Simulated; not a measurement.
# S6N4O4, revPBE: a self-consistent calculation at fixed positions

Program: an electronic-structure code (development build), plane waves with its own PAW datasets. The cell is a slab in vacuum. It was generated, and needn't be a real material.

## Input

Lengths are in Å, energies in eV and positions fractional. Keys for the starting density, mixing and convergence are left out.

```yaml
crystal:
  lattice:
    - [6.845248, 0.0, 0.0]
    - [1.024612, -8.439448, 0.0]
    - [0.0, 0.0, 20.90490657]
  atoms:
    - { symbol: S, position: [0.874452, 0.252881, 0.47379455] }
    - { symbol: S, position: [0.643158, 0.680143, 0.40660311] }
    - { symbol: S, position: [0.129637, 0.595363, 0.52868076] }
    - { symbol: S, position: [0.379934, 0.15256, 0.59339689] }
    - { symbol: "N", position: [0.810618, 0.116927, 0.43659736] }
    - { symbol: "N", position: [0.69295, 0.848652, 0.40987349] }
    - { symbol: "N", position: [0.206306, 0.739366, 0.56050916] }
    - { symbol: "N", position: [0.3165, 0.998598, 0.59093134] }
    - { symbol: O, position: [0.89498, 0.23315, 0.54437724] }
    - { symbol: O, position: [0.638376, 0.600299, 0.47809799] }
    - { symbol: O, position: [0.12982, 0.61337, 0.45650793] }
    - { symbol: O, position: [0.386363, 0.256241, 0.52378796] }
    - { symbol: S, position: [0.75759, 0.945492, 0.47290713] }
    - { symbol: S, position: [0.262361, 0.910991, 0.52352519] }
kpoints:
  mp_grid: { grid: [3, 2, 1], shift: [0.0, 0.0, 0.0] }
magnetization:
  spin_polarized: false
scf:
  occupations: { method: methfessel_paxton, width: 0.011 }
  lower_state_search: "off"
hamiltonian:
  pseudopotentials: { kind: paw }
  xc: revpbe
efield:
  axis: 3
  dipole_correction: true
basis:
  ecutwfc: 420
```

## Result

- Free energy: -9233.1228 eV per cell, -659.5088 eV per atom (its zero depends on the PAW datasets)
- Energy extrapolated to zero smearing: -9233.1228 eV per cell
- Valence electrons: 80
- k-points at the start of the run: 4
- Spin: not polarised

Electrons near each atom are the smooth valence density's integral over a sphere (radii in Å: S 1.32, N 1.02, O 0.95). The spheres may overlap, only waves up to 11 Å⁻¹ are summed, and the values aren't ionic charges.

| Atom | Electrons |
|---|---|
| S 1 | 7.15 |
| S 2 | 6.50 |
| S 3 | 6.87 |
| S 4 | 6.66 |
| N 5 | 5.25 |
| N 6 | 5.31 |
| N 7 | 5.17 |
| N 8 | 5.44 |
| O 9 | 5.80 |
| O 10 | 5.60 |
| O 11 | 5.77 |
| O 12 | 5.53 |
| S 13 | 5.98 |
| S 14 | 5.91 |

Long-wave Fourier components of the smooth valence density, as its integral over the cell times exp(-iG·r), in electrons:

| h k l | d, Å | Re | Im |
|---|---|---|---|
| 0 0 1 | 20.905 | -73.8 | 0.00 |
| 0 0 2 | 10.453 | 57.3 | -0.01 |
| 0 1 0 | 8.439 | 7.74 | 3.81 |
| 0 1 1 | 7.826 | 0.22 | 0.40 |
| 0 1 -1 | 7.826 | -12.5 | -6.48 |
| 0 0 3 | 6.968 | -36.0 | 0.04 |
| 1 0 0 | 6.795 | -0.09 | 0.31 |
| 0 1 2 | 6.566 | -8.36 | -4.50 |
| 0 1 -2 | 6.566 | 12.4 | 6.60 |
| 1 0 1 | 6.463 | 12.6 | -0.86 |
| 1 0 -1 | 6.463 | -14.5 | 0.43 |
| 1 0 2 | 5.697 | -19.5 | 1.06 |
| 1 0 -2 | 5.697 | 26.4 | -1.09 |
| 1 1 0 | 5.635 | -0.43 | -0.65 |

This state isn't known to be the ground state.
